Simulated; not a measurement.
# ZnC6O6, a composed functional: a self-consistent calculation at fixed positions

Program: an electronic-structure code (development build), plane waves with its own PAW datasets. The system is an isolated atom, molecule or cluster in a periodic box.

## Input

Lengths are in Å, energies in eV and positions fractional. Keys for the starting density, mixing and convergence are left out.

```yaml
crystal:
  lattice:
    - [12.181803, 0.0, 0.0]
    - [0.0, 13.033518, 0.0]
    - [0.0, 0.0, 12.405137]
  atoms:
    - { symbol: Zn, position: [0.495538327, 0.498195252, 0.501162147] }
    - { symbol: C, position: [0.415661285, 0.504762268, 0.381052587] }
    - { symbol: O, position: [0.365252953, 0.508458355, 0.29933336] }
    - { symbol: C, position: [0.459764164, 0.636136848, 0.532723071] }
    - { symbol: O, position: [0.438355885, 0.715098302, 0.556925736] }
    - { symbol: C, position: [0.577769428, 0.491072443, 0.626800746] }
    - { symbol: O, position: [0.632165911, 0.487832469, 0.70066664] }
    - { symbol: C, position: [0.532266901, 0.36913728, 0.468206974] }
    - { symbol: O, position: [0.564875277, 0.284901698, 0.448670641] }
    - { symbol: C, position: [0.61979448, 0.546848581, 0.429822282] }
    - { symbol: O, position: [0.695178841, 0.577403496, 0.385123917] }
    - { symbol: C, position: [0.377074305, 0.453402958, 0.578377174] }
    - { symbol: O, position: [0.304821159, 0.423830062, 0.619499108] }
kpoints:
  mp_grid: { grid: [1, 1, 1], shift: [0.0, 0.0, 0.0] }
magnetization:
  spin_polarized: false
scf:
  occupations: { method: fermi_dirac }
  lower_state_search: "off"
hamiltonian:
  pseudopotentials: { kind: paw }
  xc: { exchange: r2scan, correlation: pbesol }
basis:
  ecutwfc: 500
```

## Result

- Free energy: -8246.0795 eV per cell, -634.3138 eV per atom (its zero depends on the PAW datasets)
- Energy extrapolated to zero smearing: -8245.8909 eV per cell
- Valence electrons: 72
- k-points at the start of the run: 1
- Spin: not polarised

Electrons near each atom are the smooth valence density's integral over a sphere (radii in Å: Zn 1.40, C 1.06, O 0.95). The spheres may overlap, only waves up to 11 Å⁻¹ are summed, and the values aren't ionic charges.

| Atom | Electrons |
|---|---|
| Zn 1 | 13.93 |
| C 2 | 4.78 |
| O 3 | 5.94 |
| C 4 | 5.13 |
| O 5 | 6.09 |
| C 6 | 5.00 |
| O 7 | 6.04 |
| C 8 | 4.74 |
| O 9 | 5.93 |
| C 10 | 4.92 |
| O 11 | 6.01 |
| C 12 | 5.26 |
| O 13 | 6.13 |

Long-wave Fourier components of the smooth valence density, as its integral over the cell times exp(-iG·r), in electrons:

| h k l | d, Å | Re | Im |
|---|---|---|---|
| 0 1 0 | 13.034 | -56.7 | -0.29 |
| 0 0 1 | 12.405 | -54.9 | 0.65 |
| 1 0 0 | 12.182 | -54.0 | -0.61 |
| 0 1 1 | 8.986 | 41.9 | -0.30 |
| 0 1 -1 | 8.986 | 40.6 | 0.62 |
| 1 1 0 | 8.900 | 41.0 | 0.90 |
| 1 -1 0 | 8.900 | 41.4 | 0.42 |
| 1 0 1 | 8.692 | 43.7 | -0.23 |
| 1 0 -1 | 8.692 | 42.3 | 0.98 |
| 1 1 1 | 7.231 | -28.5 | -0.06 |
| 1 1 -1 | 7.231 | -35.5 | -1.17 |
| 1 -1 1 | 7.231 | -31.3 | 0.03 |
| 1 -1 -1 | 7.231 | -30.4 | -0.58 |
| 0 2 0 | 6.517 | 30.3 | 0.64 |

This state isn't known to be the ground state.
